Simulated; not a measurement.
# ZrF2, r2SCAN: a self-consistent calculation at fixed positions

Program: an electronic-structure code (development build), plane waves with its own PAW datasets. The cell is a known structure type with other elements put in, then strained and with its atoms displaced. It was generated, and needn't be a real material.

## Input

Lengths are in Å, energies in eV and positions fractional. Keys for the starting density, mixing and convergence are left out.

```yaml
crystal:
  lattice:
    - [-0.023017, 2.663815, 2.505772]
    - [2.443357, 0.019823, 2.462932]
    - [2.442468, 2.620086, 0.020712]
  atoms:
    - { symbol: Zr, position: [0.00667, 0.000211, 0.002596] }
    - { symbol: F, position: [0.240393, 0.25696, 0.256465] }
    - { symbol: F, position: [0.761097, 0.757633, 0.746789] }
kpoints:
  mp_grid: { grid: [6, 6, 6], shift: [0.5, 0.0, 0.0] }
magnetization:
  spin_polarized: false
scf:
  occupations: { method: gaussian, width: 0.0946 }
  lower_state_search: "off"
hamiltonian:
  pseudopotentials: { kind: paw }
  xc: r2scan
basis:
  ecutwfc: 500
```

## Result

- Free energy: -5816.1255 eV per cell, -1938.7085 eV per atom (its zero depends on the PAW datasets)
- Energy extrapolated to zero smearing: -5816.1217 eV per cell
- Valence electrons: 26
- k-points at the start of the run: 108
- Spin: not polarised

Electrons near each atom are the smooth valence density's integral over a sphere (radii in Å: Zr 1.40, F 0.96). The spheres may overlap, only waves up to 11 Å⁻¹ are summed, and the values aren't ionic charges.

| Atom | Electrons |
|---|---|
| Zr 1 | 10.43 |
| F 2 | 6.89 |
| F 3 | 6.89 |

Long-wave Fourier components of the smooth valence density, as its integral over the cell times exp(-iG·r), in electrons:

| h k l | d, Å | Re | Im |
|---|---|---|---|
| 1 0 0 | 2.947 | 6.49 | -0.25 |
| 1 1 1 | 2.911 | 5.30 | -0.31 |
| 0 0 1 | 2.882 | 5.31 | -0.09 |
| 0 1 0 | 2.882 | 5.66 | 0.00 |
| 1 0 1 | 2.631 | -4.89 | -0.15 |
| 1 1 0 | 2.473 | -4.93 | 0.28 |
| 0 1 1 | 2.454 | -4.95 | 0.46 |
| 2 1 1 | 1.825 | 9.81 | -0.73 |
| 1 -1 0 | 1.803 | 9.66 | 0.20 |
| 1 1 2 | 1.786 | 9.49 | -0.69 |
| 0 1 -1 | 1.780 | 9.46 | -0.22 |
| 1 0 -1 | 1.750 | 9.12 | -0.02 |
| 1 2 1 | 1.734 | 8.96 | -0.86 |
| 2 0 1 | 1.584 | 1.09 | -0.16 |

This state isn't known to be the ground state.
